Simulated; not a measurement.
# Cr6Cd2N2, PBEsol: a self-consistent calculation at fixed positions

Program: an electronic-structure code (development build), plane waves with its own PAW datasets. The cell is a known structure type with other elements put in, then strained and with its atoms displaced. It was generated, and needn't be a real material.

## Input

Lengths are in Å, energies in eV and positions fractional. Keys for the starting density, mixing and convergence are left out.

```yaml
crystal:
  lattice:
    - [5.362443, -0.031408, -0.134819]
    - [-0.031408, 5.431115, 0.077112]
    - [-0.100631, 0.057558, 3.970026]
  atoms:
    - { symbol: Cr, position: [0.200249, 0.69116, 0.08727] }
    - { symbol: Cr, position: [0.710983, 0.787477, 0.940004] }
    - { symbol: Cr, position: [0.79554, 0.303517, 0.040664] }
    - { symbol: Cr, position: [0.288, 0.206143, 0.922062] }
    - { symbol: Cd, position: [0.993215, 0.51012, 0.572941] }
    - { symbol: Cd, position: [0.503666, 0.001779, 0.471219] }
    - { symbol: Cr, position: [0.001296, 0.000754, 0.495934] }
    - { symbol: Cr, position: [0.508124, 0.507559, 0.490866] }
    - { symbol: "N", position: [0.004719, 0.995394, 0.022256] }
    - { symbol: "N", position: [0.498955, 0.49257, 0.970342] }
kpoints:
  mp_grid: { grid: [4, 4, 5], shift: [0.5, 0.0, 0.0] }
magnetization:
  spin_polarized: false
scf:
  occupations: { method: cold, width: 0.0614 }
  lower_state_search: "off"
hamiltonian:
  pseudopotentials: { kind: paw }
  xc: pbesol
basis:
  ecutwfc: 420
```

## Result

- Free energy: -37218.8125 eV per cell, -3721.8813 eV per atom (its zero depends on the PAW datasets)
- Energy extrapolated to zero smearing: -37218.8117 eV per cell
- Valence electrons: 134
- k-points at the start of the run: 40
- Spin: not polarised

Electrons near each atom are the smooth valence density's integral over a sphere (radii in Å: Cr 1.40, Cd 1.40, N 1.02). The spheres may overlap, only waves up to 11 Å⁻¹ are summed, and the values aren't ionic charges.

| Atom | Electrons |
|---|---|
| Cr 1 | 14.03 |
| Cr 2 | 14.11 |
| Cr 3 | 14.05 |
| Cr 4 | 14.14 |
| Cd 5 | 19.46 |
| Cd 6 | 19.34 |
| Cr 7 | 14.00 |
| Cr 8 | 14.02 |
| N 9 | 5.16 |
| N 10 | 5.19 |

Long-wave Fourier components of the smooth valence density, as its integral over the cell times exp(-iG·r), in electrons:

| h k l | d, Å | Re | Im |
|---|---|---|---|
| 0 1 0 | 5.429 | -2.23 | 1.34 |
| 1 0 0 | 5.357 | 1.35 | 1.59 |
| 0 0 1 | 3.965 | -3.95 | 4.10 |
| 1 -1 0 | 3.833 | -4.15 | -2.16 |
| 1 1 0 | 3.793 | -6.14 | -0.15 |
| 1 0 -1 | 3.266 | 4.00 | -3.47 |
| 0 1 1 | 3.246 | 0.07 | -6.56 |
| 0 1 -1 | 3.160 | -5.89 | 2.97 |
| 1 0 1 | 3.113 | 0.53 | 3.76 |
| 1 -1 -1 | 2.836 | 8.98 | -9.01 |
| 1 1 -1 | 2.763 | 7.26 | 16.8 |
| 1 1 1 | 2.720 | 10.5 | -16.8 |
| 0 2 0 | 2.715 | 19.8 | -3.38 |
| 1 -1 1 | 2.682 | 11.1 | 10.1 |

This state isn't known to be the ground state.
